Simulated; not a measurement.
# O7B8, r2SCAN: a self-consistent calculation at fixed positions

Program: an electronic-structure code (development build), plane waves with its own PAW datasets. The cell is a crystal's, with a point defect. It was generated, and needn't be a real material.

## Input

Lengths are in Å, energies in eV and positions fractional. Keys for the starting density, mixing and convergence are left out.

```yaml
crystal:
  lattice:
    - [4.345364, -0.004996, 0.005626]
    - [-0.00622, 5.347399, -0.008741]
    - [0.007343, -0.009164, 5.647728]
  atoms:
    - { symbol: O, position: [0.528636, 0.099915, 0.838157] }
    - { symbol: O, position: [0.987909, 0.406869, 0.153721] }
    - { symbol: O, position: [0.538039, 0.615123, 0.634945] }
    - { symbol: O, position: [0.550112, 0.876496, 0.162784] }
    - { symbol: O, position: [0.920487, 0.117066, 0.636628] }
    - { symbol: O, position: [0.079951, 0.602656, 0.869413] }
    - { symbol: O, position: [0.468889, 0.379031, 0.34364] }
    - { symbol: B, position: [0.146672, 0.090078, 0.144903] }
    - { symbol: B, position: [0.342405, 0.923381, 0.613473] }
    - { symbol: B, position: [0.668959, 0.374268, 0.916294] }
    - { symbol: B, position: [0.874068, 0.597554, 0.390439] }
    - { symbol: B, position: [0.816182, 0.914856, 0.90074] }
    - { symbol: B, position: [0.610334, 0.063994, 0.37748] }
    - { symbol: B, position: [0.354397, 0.583224, 0.0942] }
    - { symbol: B, position: [0.202446, 0.444029, 0.620884] }
kpoints:
  mp_grid: { grid: [4, 4, 3], shift: [0.5, 0.5, 0.0] }
magnetization:
  spin_polarized: false
scf:
  occupations: { method: cold, width: 0.097 }
  lower_state_search: "off"
hamiltonian:
  pseudopotentials: { kind: paw }
  xc: r2scan
basis:
  ecutwfc: 500
```

## Result

- Free energy: -5204.5125 eV per cell, -346.9675 eV per atom (its zero depends on the PAW datasets)
- Energy extrapolated to zero smearing: -5204.5119 eV per cell
- Valence electrons: 66
- k-points at the start of the run: 24
- Spin: not polarised

Electrons near each atom are the smooth valence density's integral over a sphere (radii in Å: O 0.95, B 1.15). The spheres may overlap, only waves up to 11 Å⁻¹ are summed, and the values aren't ionic charges.

| Atom | Electrons |
|---|---|
| O 1 | 5.79 |
| O 2 | 5.67 |
| O 3 | 5.62 |
| O 4 | 5.69 |
| O 5 | 5.50 |
| O 6 | 5.66 |
| O 7 | 5.62 |
| B 8 | 2.19 |
| B 9 | 2.39 |
| B 10 | 2.48 |
| B 11 | 2.32 |
| B 12 | 2.55 |
| B 13 | 2.77 |
| B 14 | 2.59 |
| B 15 | 2.56 |

Long-wave Fourier components of the smooth valence density, as its integral over the cell times exp(-iG·r), in electrons:

| h k l | d, Å | Re | Im |
|---|---|---|---|
| 0 0 1 | 5.648 | 2.49 | 2.54 |
| 0 1 0 | 5.347 | -4.18 | -2.72 |
| 1 0 0 | 4.345 | -6.46 | 2.61 |
| 0 1 -1 | 3.889 | 2.58 | -1.44 |
| 0 1 1 | 3.877 | -1.25 | 5.41 |
| 1 0 1 | 3.448 | 2.76 | 1.37 |
| 1 0 -1 | 3.440 | 4.28 | -3.10 |
| 1 -1 0 | 3.376 | -5.77 | 7.74 |
| 1 1 0 | 3.369 | -3.46 | 2.48 |
| 1 -1 1 | 2.903 | -10.2 | -1.58 |
| 1 1 -1 | 2.893 | -4.98 | -2.72 |
| 1 1 1 | 2.893 | -11.8 | 8.26 |
| 1 -1 -1 | 2.893 | -10.2 | 0.57 |
| 0 0 2 | 2.824 | -6.11 | -4.11 |

This state isn't known to be the ground state.
